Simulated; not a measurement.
# Lu6, r2SCAN: a self-consistent calculation at fixed positions

Program: an electronic-structure code (development build), plane waves with its own PAW datasets. The cell is a slab in vacuum. It was generated, and needn't be a real material.

## Input

Lengths are in Å, energies in eV and positions fractional. Keys for the starting density, mixing and convergence are left out.

```yaml
crystal:
  lattice:
    - [3.536184, 0.0, 0.0]
    - [-0.091575, 5.453306, 0.0]
    - [0.0, 0.0, 16.867195]
  atoms:
    - { symbol: Lu, position: [0.518835, 0.236656, 0.045523] }
    - { symbol: Lu, position: [0.862039, 0.224624, 0.213907] }
    - { symbol: Lu, position: [0.556257, 0.237924, 0.408976] }
    - { symbol: Lu, position: [0.037512, 0.741213, 0.122265] }
    - { symbol: Lu, position: [0.453323, 0.754042, 0.299682] }
    - { symbol: Lu, position: [0.039916, 0.783446, 0.474564] }
kpoints:
  mp_grid: { grid: [5, 4, 1], shift: [0.5, 0.5, 0.0] }
magnetization:
  spin_polarized: false
scf:
  occupations: { method: methfessel_paxton, width: 0.2951 }
  lower_state_search: "off"
hamiltonian:
  pseudopotentials: { kind: paw }
  xc: r2scan
basis:
  ecutwfc: 500
```

## Result

- Free energy: -88458.6989 eV per cell, -14743.1165 eV per atom (its zero depends on the PAW datasets)
- Energy extrapolated to zero smearing: -88458.6999 eV per cell
- Valence electrons: 150
- k-points at the start of the run: 10
- Spin: not polarised

Electrons near each atom are the smooth valence density's integral over a sphere (radii in Å: Lu 1.40). The spheres may overlap, only waves up to 11 Å⁻¹ are summed, and the values aren't ionic charges.

| Atom | Electrons |
|---|---|
| Lu 1 | 22.78 |
| Lu 2 | 22.86 |
| Lu 3 | 22.80 |
| Lu 4 | 22.81 |
| Lu 5 | 22.82 |
| Lu 6 | 22.79 |

Long-wave Fourier components of the smooth valence density, as its integral over the cell times exp(-iG·r), in electrons:

| h k l | d, Å | Re | Im |
|---|---|---|---|
| 0 0 1 | 16.867 | -5.71 | -88.7 |
| 0 0 2 | 8.434 | 12.3 | -4.00 |
| 0 0 3 | 5.622 | -12.9 | -34.9 |
| 0 1 0 | 5.453 | 10.9 | -0.09 |
| 0 1 1 | 5.189 | -3.94 | -24.1 |
| 0 1 -1 | 5.189 | -4.78 | -13.7 |
| 0 1 2 | 4.579 | 3.20 | -2.45 |
| 0 1 -2 | 4.579 | 2.38 | -6.23 |
| 0 0 4 | 4.217 | 9.65 | 4.35 |
| 0 1 3 | 3.914 | -10.5 | -18.6 |
| 0 1 -3 | 3.914 | 4.06 | -16.3 |
| 1 0 0 | 3.536 | -5.54 | 8.52 |
| 1 0 1 | 3.461 | 9.46 | 7.33 |
| 1 0 -1 | 3.461 | -8.52 | -1.39 |

This state isn't known to be the ground state.
